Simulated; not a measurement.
# Fe2In4S8, PBE: a self-consistent calculation at fixed positions

Program: an electronic-structure code (development build), plane waves with its own PAW datasets. The cell is strained, with displaced atoms. It was generated, and needn't be a real material.

## Input

Lengths are in Å, energies in eV and positions fractional. Keys for the starting density, mixing and convergence are left out.

```yaml
crystal:
  lattice:
    - [0.002663, 5.276694, 5.395139]
    - [5.36807, -0.02858, 5.426382]
    - [5.362637, 5.302504, -0.023147]
  atoms:
    - { symbol: Fe, position: [0.039125, 0.977463, 0.005606] }
    - { symbol: Fe, position: [0.207254, 0.276031, 0.242898] }
    - { symbol: In, position: [0.611241, 0.593123, 0.686792] }
    - { symbol: In, position: [0.167003, 0.640468, 0.585408] }
    - { symbol: In, position: [0.608802, 0.625245, 0.140801] }
    - { symbol: In, position: [0.674669, 0.052725, 0.637132] }
    - { symbol: S, position: [0.363775, 0.364091, 0.406212] }
    - { symbol: S, position: [0.388496, 0.889439, 0.831924] }
    - { symbol: S, position: [0.395145, 0.370583, 0.847237] }
    - { symbol: S, position: [0.880076, 0.441104, 0.860565] }
    - { symbol: S, position: [0.831201, 0.347699, 0.427033] }
    - { symbol: S, position: [0.868335, 0.885676, 0.82041] }
    - { symbol: S, position: [0.362179, 0.86596, 0.393034] }
    - { symbol: S, position: [0.879613, 0.848026, 0.392248] }
kpoints:
  mp_grid: { grid: [3, 3, 3], shift: [0.5, 0.5, 0.5] }
magnetization:
  spin_polarized: false
scf:
  occupations: { method: fermi_dirac }
  lower_state_search: "off"
hamiltonian:
  pseudopotentials: { kind: paw }
  xc: pbe
basis:
  ecutwfc: 420
```

## Result

- Free energy: -38566.7922 eV per cell, -2754.7709 eV per atom (its zero depends on the PAW datasets)
- Energy extrapolated to zero smearing: -38566.4582 eV per cell
- Valence electrons: 132
- k-points at the start of the run: 14
- Spin: not polarised

Electrons near each atom are the smooth valence density's integral over a sphere (radii in Å: Fe 1.40, In 1.40, S 1.32). The spheres may overlap, only waves up to 11 Å⁻¹ are summed, and the values aren't ionic charges.

| Atom | Electrons |
|---|---|
| Fe 1 | 15.22 |
| Fe 2 | 15.17 |
| In 3 | 11.57 |
| In 4 | 11.67 |
| In 5 | 11.35 |
| In 6 | 12.03 |
| S 7 | 5.26 |
| S 8 | 5.48 |
| S 9 | 5.35 |
| S 10 | 5.34 |
| S 11 | 5.33 |
| S 12 | 5.71 |
| S 13 | 5.37 |
| S 14 | 5.38 |

Long-wave Fourier components of the smooth valence density, as its integral over the cell times exp(-iG·r), in electrons:

| h k l | d, Å | Re | Im |
|---|---|---|---|
| 0 1 0 | 6.217 | -2.01 | 7.60 |
| 0 0 1 | 6.209 | -4.61 | 6.21 |
| 1 1 1 | 6.173 | -5.82 | -6.53 |
| 1 0 0 | 6.169 | 0.25 | -2.15 |
| 1 1 0 | 5.422 | 5.41 | -2.28 |
| 0 1 1 | 5.364 | -4.51 | 2.68 |
| 1 0 1 | 5.304 | -7.95 | -7.18 |
| 1 2 1 | 3.816 | 27.3 | -3.92 |
| 0 1 -1 | 3.811 | 23.8 | -3.23 |
| 1 0 -1 | 3.811 | 25.5 | 4.88 |
| 1 -1 0 | 3.772 | 25.9 | 5.39 |
| 2 1 1 | 3.772 | 23.8 | -1.42 |
| 1 1 2 | 3.771 | 26.3 | 3.72 |
| 1 2 0 | 3.271 | 15.1 | 30.5 |

This state isn't known to be the ground state.
